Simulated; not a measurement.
# O2FeH4Br2, a composed functional +U: a self-consistent calculation at fixed positions

Program: an electronic-structure code (development build), plane waves with its own PAW datasets. The cell is a slab in vacuum. It was generated, and needn't be a real material.

## Input

Lengths are in Å, energies in eV and positions fractional. Keys for the starting density, mixing and convergence are left out.

```yaml
crystal:
  lattice:
    - [3.679254, 0.0, 0.0]
    - [0.632003, -5.552701, 0.0]
    - [0.0, 0.0, 18.419658]
  atoms:
    - { symbol: O, position: [0.105139, 0.670196, 0.173657] }
    - { symbol: O, position: [0.036731, 0.23262, 0.022638] }
    - { symbol: Fe, position: [0.05073, 0.945735, 0.093992], spin: -1.98 }
    - { symbol: H, position: [0.968721, 0.658046, 0.213587] }
    - { symbol: H, position: [0.252432, 0.534873, 0.166932] }
    - { symbol: H, position: [0.304499, 0.083217, 0.284994] }
    - { symbol: H, position: [0.867704, 0.366619, 0.028799] }
    - { symbol: Br, position: [0.52832, 0.164928, 0.171808] }
    - { symbol: Br, position: [0.548292, 0.747962, 0.023057] }
kpoints:
  mp_grid: { grid: [5, 3, 1], shift: [0.0, 0.0, 0.0] }
magnetization:
  spin_polarized: true
scf:
  occupations: { method: fermi_dirac }
  lower_state_search: "off"
hamiltonian:
  pseudopotentials: { kind: paw }
  xc: { exchange: pbe, correlation: vwn5 }
  hubbard:
    projectors: all-electron-ortho-atomic
    sites: [{ species: Fe, l: d, u_eff: 6.84 }]
basis:
  ecutwfc: 420
```

## Result

- Free energy: -11367.6949 eV per cell, -1263.0772 eV per atom (its zero depends on the PAW datasets)
- Valence electrons: 46
- Spin: collinear
- Total spin moment of the cell: about -4.0 μB

Electrons near each atom are the smooth valence density's integral over a sphere (radii in Å: O 0.95, Fe 1.40, H 0.66, Br 1.40). The spheres may overlap, only waves up to 11 Å⁻¹ are summed, and the values aren't ionic charges. The spin moments are the program's own, from other spheres that don't overlap.

| Atom | Electrons | Spin moment, μB |
|---|---|---|
| O 1 | 6.18 | -0.01 |
| O 2 | 5.75 | 0.11 |
| Fe 3 | 15.22 | -3.37 |
| H 4 | 1.25 | 0.00 |
| H 5 | 1.29 | 0.00 |
| H 6 | 0.46 | -0.50 |
| H 7 | 1.18 | 0.00 |
| Br 8 | 6.09 | -0.03 |
| Br 9 | 6.14 | 0.07 |

Eigenvalues of the Hubbard occupation matrices (spin up; spin down):

- Fe 3 3d: 0.02 0.03 0.09 0.13 0.99; 0.97 0.99 1.00 1.00 1.00

Long-wave Fourier components of the smooth valence density, as the integral over the cell of the density times exp(-iG·r), in electrons:

| h k l | d, Å | Re | Im |
|---|---|---|---|
| 0 0 1 | 18.420 | 33.3 | -24.8 |
| 0 0 2 | 9.210 | 9.46 | -28.6 |
| 0 0 3 | 6.140 | -3.85 | -16.6 |
| 0 1 0 | 5.553 | 13.0 | 4.48 |
| 0 1 1 | 5.316 | 13.5 | -3.59 |
| 0 1 -1 | 5.316 | 7.29 | 10.5 |
| 0 1 2 | 4.755 | 9.90 | -10.5 |
| 0 1 -2 | 4.755 | 0.16 | 10.8 |
| 0 0 4 | 4.605 | -3.57 | -5.34 |
| 0 1 3 | 4.118 | 2.63 | -15.3 |
| 0 1 -3 | 4.118 | -4.24 | 8.15 |
| 0 0 5 | 3.684 | 0.96 | -1.98 |
| 1 0 0 | 3.656 | 13.7 | -6.98 |
| 1 0 1 | 3.586 | 6.26 | -11.2 |

This state isn't known to be the ground state.
